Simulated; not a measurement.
# La2GeMgO6, a composed functional: a self-consistent calculation at fixed positions

Program: an electronic-structure code (development build), plane waves with its own PAW datasets. The cell is disordered. It was generated, and needn't be a real material.

## Input

Lengths are in Å, energies in eV and positions fractional. Keys for the starting density, mixing and convergence are left out.

```yaml
crystal:
  lattice:
    - [4.132494, -0.432775, 0.92888]
    - [-0.309827, 5.581196, 0.347897]
    - [0.142361, 0.236831, 5.632669]
  atoms:
    - { symbol: La, position: [0.068029, 0.19806, 0.691387] }
    - { symbol: Ge, position: [0.651637, 0.758393, 0.558846] }
    - { symbol: Mg, position: [0.522372, 0.992014, 0.155943] }
    - { symbol: O, position: [0.482282, 0.65945, 0.010613] }
    - { symbol: O, position: [0.85645, 0.755758, 0.83461] }
    - { symbol: O, position: [0.334328, 0.847871, 0.838625] }
    - { symbol: O, position: [0.61137, 0.099581, 0.486414] }
    - { symbol: O, position: [0.174108, 0.816363, 0.482175] }
    - { symbol: O, position: [0.344862, 0.580488, 0.398725] }
    - { symbol: La, position: [0.890932, 0.47461, 0.193748] }
kpoints:
  mp_grid: { grid: [5, 4, 4], shift: [0.5, 0.5, 0.5] }
magnetization:
  spin_polarized: false
scf:
  occupations: { method: gaussian, width: 0.017 }
  lower_state_search: "off"
hamiltonian:
  pseudopotentials: { kind: paw }
  xc: { exchange: rpw86, correlation: lyp }
basis:
  ecutwfc: 420
```

## Result

- Free energy: -22296.6826 eV per cell, -2229.6683 eV per atom (its zero depends on the PAW datasets)
- Energy extrapolated to zero smearing: -22296.6822 eV per cell
- Valence electrons: 82
- k-points at the start of the run: 40
- Spin: not polarised

Electrons near each atom are the smooth valence density's integral over a sphere (radii in Å: La 1.40, Ge 1.40, Mg 1.40, O 0.95). The spheres may overlap, only waves up to 11 Å⁻¹ are summed, and the values aren't ionic charges.

| Atom | Electrons |
|---|---|
| La 1 | 8.34 |
| Ge 2 | 13.80 |
| Mg 3 | 9.42 |
| O 4 | 5.67 |
| O 5 | 5.67 |
| O 6 | 5.68 |
| O 7 | 5.77 |
| O 8 | 5.72 |
| O 9 | 5.75 |
| La 10 | 8.39 |

Long-wave Fourier components of the smooth valence density, as its integral over the cell times exp(-iG·r), in electrons:

| h k l | d, Å | Re | Im |
|---|---|---|---|
| 0 1 0 | 5.488 | 6.51 | 23.0 |
| 0 0 1 | 5.422 | -10.9 | 1.68 |
| 0 1 1 | 4.163 | -7.69 | 3.12 |
| 1 0 0 | 4.074 | -13.0 | 5.09 |
| 1 0 1 | 3.752 | 1.14 | 5.60 |
| 0 1 -1 | 3.610 | 3.12 | -8.15 |
| 1 -1 0 | 3.578 | -6.58 | 11.4 |
| 1 -1 1 | 3.188 | -6.04 | 10.0 |
| 1 1 0 | 3.032 | -9.69 | -9.50 |
| 1 1 1 | 3.014 | 4.11 | -3.91 |
| 1 0 -1 | 2.917 | 0.57 | -8.68 |
| 1 -1 -1 | 2.819 | -4.53 | -17.4 |
| 0 2 0 | 2.744 | -8.13 | -3.62 |
| 0 0 2 | 2.711 | 8.94 | -4.44 |

This state isn't known to be the ground state.
